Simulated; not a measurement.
# Ho2C2N6H6, r2SCAN: a self-consistent calculation at fixed positions

Program: an electronic-structure code (development build), plane waves with its own PAW datasets. The cell is a known structure type with other elements put in, at an estimated volume. It was generated, and needn't be a real material.

## Input

Lengths are in Å, energies in eV and positions fractional. Keys for the starting density, mixing and convergence are left out.

```yaml
crystal:
  lattice:
    - [2.67951, 4.641053, 0.0]
    - [-2.67952, 4.641053, 0.0]
    - [0.0, 0.0, 6.796482]
  atoms:
    - { symbol: Ho, position: [0.0, 0.0, 0.0] }
    - { symbol: Ho, position: [0.0, 0.0, 0.5] }
    - { symbol: C, position: [0.33333, 0.33334, 0.25] }
    - { symbol: C, position: [0.66667, 0.66666, 0.75] }
    - { symbol: "N", position: [0.3174, 0.0806, 0.25] }
    - { symbol: "N", position: [0.9194, 0.398, 0.75] }
    - { symbol: "N", position: [0.602, 0.3174, 0.25] }
    - { symbol: "N", position: [0.6826, 0.9194, 0.75] }
    - { symbol: "N", position: [0.0806, 0.602, 0.25] }
    - { symbol: "N", position: [0.398, 0.6826, 0.75] }
    - { symbol: H, position: [0.5294, 0.9097, 0.25] }
    - { symbol: H, position: [0.0903, 0.4391, 0.75] }
    - { symbol: H, position: [0.5609, 0.5294, 0.25] }
    - { symbol: H, position: [0.4706, 0.0903, 0.75] }
    - { symbol: H, position: [0.9097, 0.5609, 0.25] }
    - { symbol: H, position: [0.4391, 0.4706, 0.75] }
kpoints:
  mp_grid: { grid: [4, 4, 3], shift: [0.0, 0.0, 0.0] }
magnetization:
  spin_polarized: false
scf:
  occupations: { method: fermi_dirac }
  lower_state_search: standard
hamiltonian:
  pseudopotentials: { kind: paw }
  xc: r2scan
basis:
  ecutwfc: 500
```

## Result

- Free energy: -25572.4468 eV per cell, -1598.2779 eV per atom (its zero depends on the PAW datasets)
- Energy extrapolated to zero smearing: -25572.0216 eV per cell
- Valence electrons: 86
- k-points at the start of the run: 8
- Spin: not polarised

Electrons near each atom are the smooth valence density's integral over a sphere (radii in Å: Ho 1.40, C 1.06, N 1.02, H 0.66). The spheres may overlap, only waves up to 11 Å⁻¹ are summed, and the values aren't ionic charges.

| Atom | Electrons |
|---|---|
| Ho 1 | 18.93 |
| Ho 2 | 18.93 |
| C 3 | 4.88 |
| C 4 | 4.88 |
| N 5 | 5.33 |
| N 6 | 5.33 |
| N 7 | 5.33 |
| N 8 | 5.33 |
| N 9 | 5.33 |
| N 10 | 5.33 |
| H 11 | 0.93 |
| H 12 | 0.93 |
| H 13 | 0.93 |
| H 14 | 0.93 |
| H 15 | 0.93 |
| H 16 | 0.93 |

Long-wave Fourier components of the smooth valence density, as its integral over the cell times exp(-iG·r), in electrons:

| h k l | d, Å | Re | Im |
|---|---|---|---|
| 0 1 0 | 4.641 | 26.6 | 0.00 |
| 1 1 0 | 4.641 | 26.6 | 0.00 |
| 1 0 0 | 4.641 | 26.6 | 0.00 |
| 0 1 1 | 3.833 | -9.59 | 0.00 |
| 0 1 -1 | 3.833 | 9.59 | 0.00 |
| 1 1 1 | 3.833 | 9.59 | 0.00 |
| 1 1 -1 | 3.833 | -9.59 | 0.00 |
| 1 0 1 | 3.833 | -9.59 | 0.00 |
| 1 0 -1 | 3.833 | 9.59 | 0.00 |
| 0 0 2 | 3.398 | -1.60 | 0.00 |
| 0 1 2 | 2.742 | 30.7 | 0.00 |
| 0 1 -2 | 2.742 | 30.7 | 0.00 |
| 1 0 2 | 2.742 | 30.7 | 0.00 |
| 1 0 -2 | 2.742 | 30.7 | 0.00 |

This state isn't known to be the ground state.
